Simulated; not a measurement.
# Se2Cu3Cl2O7, a composed functional: a self-consistent calculation at fixed positions

Program: an electronic-structure code (development build), plane waves with its own PAW datasets. The cell is a crystal's, with a point defect. It was generated, and needn't be a real material.

## Input

Lengths are in Å, energies in eV and positions fractional. Keys for the starting density, mixing and convergence are left out.

```yaml
crystal:
  lattice:
    - [4.582419, 3.195053, -0.002881]
    - [4.575284, -3.184799, -0.003213]
    - [2.693332, 0.002631, -7.309818]
  atoms:
    - { symbol: Se, position: [0.841762, 0.843961, 0.737601] }
    - { symbol: Se, position: [0.155222, 0.160641, 0.267173] }
    - { symbol: Cu, position: [0.992808, 0.004422, 0.009689] }
    - { symbol: Cu, position: [0.43429, 0.438957, 0.813568] }
    - { symbol: Cu, position: [0.574716, 0.565442, 0.185761] }
    - { symbol: Cl, position: [0.286028, 0.296543, 0.639922] }
    - { symbol: Cl, position: [0.712076, 0.715294, 0.36328] }
    - { symbol: O, position: [0.717464, 0.106565, 0.848756] }
    - { symbol: O, position: [0.895715, 0.273033, 0.148235] }
    - { symbol: O, position: [0.278325, 0.892416, 0.155617] }
    - { symbol: O, position: [0.123538, 0.728757, 0.848492] }
    - { symbol: O, position: [0.338481, 0.345063, 0.145761] }
    - { symbol: O, position: [0.650763, 0.655087, 0.859728] }
    - { symbol: O, position: [0.730896, 0.272646, 0.527001] }
kpoints:
  mp_grid: { grid: [4, 4, 3], shift: [0.5, 0.0, 0.5] }
magnetization:
  spin_polarized: false
scf:
  occupations: { method: fermi_dirac }
  lower_state_search: "off"
hamiltonian:
  pseudopotentials: { kind: paw }
  xc: { exchange: rpbe, correlation: lda }
basis:
  ecutwfc: 420
```

## Result

- Free energy: -37243.4729 eV per cell, -2660.2481 eV per atom (its zero depends on the PAW datasets)
- Energy extrapolated to zero smearing: -37243.2977 eV per cell
- Valence electrons: 145
- k-points at the start of the run: 24
- Spin: not polarised

Electrons near each atom are the smooth valence density's integral over a sphere (radii in Å: Se 1.40, Cu 1.40, Cl 1.28, O 0.95). The spheres may overlap, only waves up to 11 Å⁻¹ are summed, and the values aren't ionic charges.

| Atom | Electrons |
|---|---|
| Se 1 | 16.31 |
| Se 2 | 16.58 |
| Cu 3 | 18.58 |
| Cu 4 | 18.64 |
| Cu 5 | 18.52 |
| Cl 6 | 6.18 |
| Cl 7 | 6.19 |
| O 8 | 5.77 |
| O 9 | 5.77 |
| O 10 | 5.75 |
| O 11 | 5.70 |
| O 12 | 5.83 |
| O 13 | 5.78 |
| O 14 | 5.33 |

Long-wave Fourier components of the smooth valence density, as its integral over the cell times exp(-iG·r), in electrons:

| h k l | d, Å | Re | Im |
|---|---|---|---|
| 0 0 1 | 7.308 | 35.9 | -0.13 |
| 1 0 0 | 5.127 | -1.99 | 6.43 |
| 0 1 0 | 5.117 | -2.39 | -5.48 |
| 1 0 1 | 4.676 | -5.90 | -6.22 |
| 0 1 1 | 4.668 | -5.37 | 3.86 |
| 1 1 1 | 4.434 | -26.3 | 1.48 |
| 1 1 0 | 4.295 | 31.0 | -0.87 |
| 1 0 -1 | 3.841 | 16.0 | -1.68 |
| 0 1 -1 | 3.836 | 16.2 | 5.96 |
| 0 0 2 | 3.654 | -34.9 | -2.76 |
| 1 1 2 | 3.431 | -2.28 | -2.28 |
| 1 0 2 | 3.317 | 17.4 | 2.95 |
| 0 1 2 | 3.315 | 12.9 | -5.81 |
| 1 1 -1 | 3.245 | 76.1 | -1.59 |

This state isn't known to be the ground state.
